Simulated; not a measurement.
# BeSe, a composed functional: a self-consistent calculation at fixed positions

Program: an electronic-structure code (development build), plane waves with its own PAW datasets. The cell is a known structure type with other elements put in, then strained and with its atoms displaced. It was generated, and needn't be a real material.

## Input

Lengths are in Å, energies in eV and positions fractional. Keys for the starting density, mixing and convergence are left out.

```yaml
crystal:
  lattice:
    - [-0.003514, 2.46107, 2.451626]
    - [2.451484, 0.009819, 2.438293]
    - [2.450832, 2.447085, 0.010472]
  atoms:
    - { symbol: Be, position: [0.06338, 0.924997, 0.954164] }
    - { symbol: Se, position: [0.424921, 0.557657, 0.459033] }
kpoints:
  mp_grid: { grid: [4, 4, 4], shift: [0, 0, 0] }
magnetization:
  spin_polarized: false
scf:
  occupations: { method: gaussian, width: 0.0915 }
hamiltonian:
  pseudopotentials: { kind: paw }
  xc:
    exchange: pbe
    correlation: pbe
    exx: { coeff: 0.427, omega: 0.241 }
basis:
  ecutwfc: 420
```

## Result

The hybrid ran on the mesh above. Its free energy and density were then corrected to a 6×6×6 mesh, by adding the change that a PBE run showed between the two meshes.

- Free energy: -5565.3537 eV per cell, -2782.6769 eV per atom (its zero depends on the PAW datasets)
- Valence electrons: 18
- k-points at the start of the run: 36
- Spin: not polarised

Electrons near each atom are the smooth valence density's integral over a sphere (radii in Å: Be 1.31, Se 1.40). The spheres may overlap, only waves up to 11 Å⁻¹ are summed, and the values aren't ionic charges.

| Atom | Electrons |
|---|---|
| Be 1 | 1.96 |
| Se 2 | 15.32 |

Long-wave Fourier components of the smooth valence density, as its integral over the cell times exp(-iG·r), in electrons:

| h k l | d, Å | Re | Im |
|---|---|---|---|
| 1 0 0 | 2.838 | -9.02 | -5.07 |
| 1 1 1 | 2.832 | -9.50 | -3.65 |
| 0 1 0 | 2.817 | -9.47 | 4.02 |
| 0 0 1 | 2.816 | -9.81 | -2.56 |
| 0 1 1 | 2.453 | 9.44 | -0.76 |
| 1 0 1 | 2.449 | 7.20 | 6.13 |
| 1 1 0 | 2.440 | 9.48 | 1.03 |
| 2 1 1 | 1.737 | 4.40 | 4.91 |
| 1 -1 0 | 1.735 | 4.38 | 4.87 |
| 1 1 2 | 1.732 | 5.29 | 3.81 |
| 1 0 -1 | 1.731 | 6.41 | 1.40 |
| 1 2 1 | 1.729 | 6.55 | 0.02 |
| 0 1 -1 | 1.720 | 5.29 | -3.79 |
| 2 0 1 | 1.481 | -2.05 | -5.14 |

This state isn't known to be the ground state.
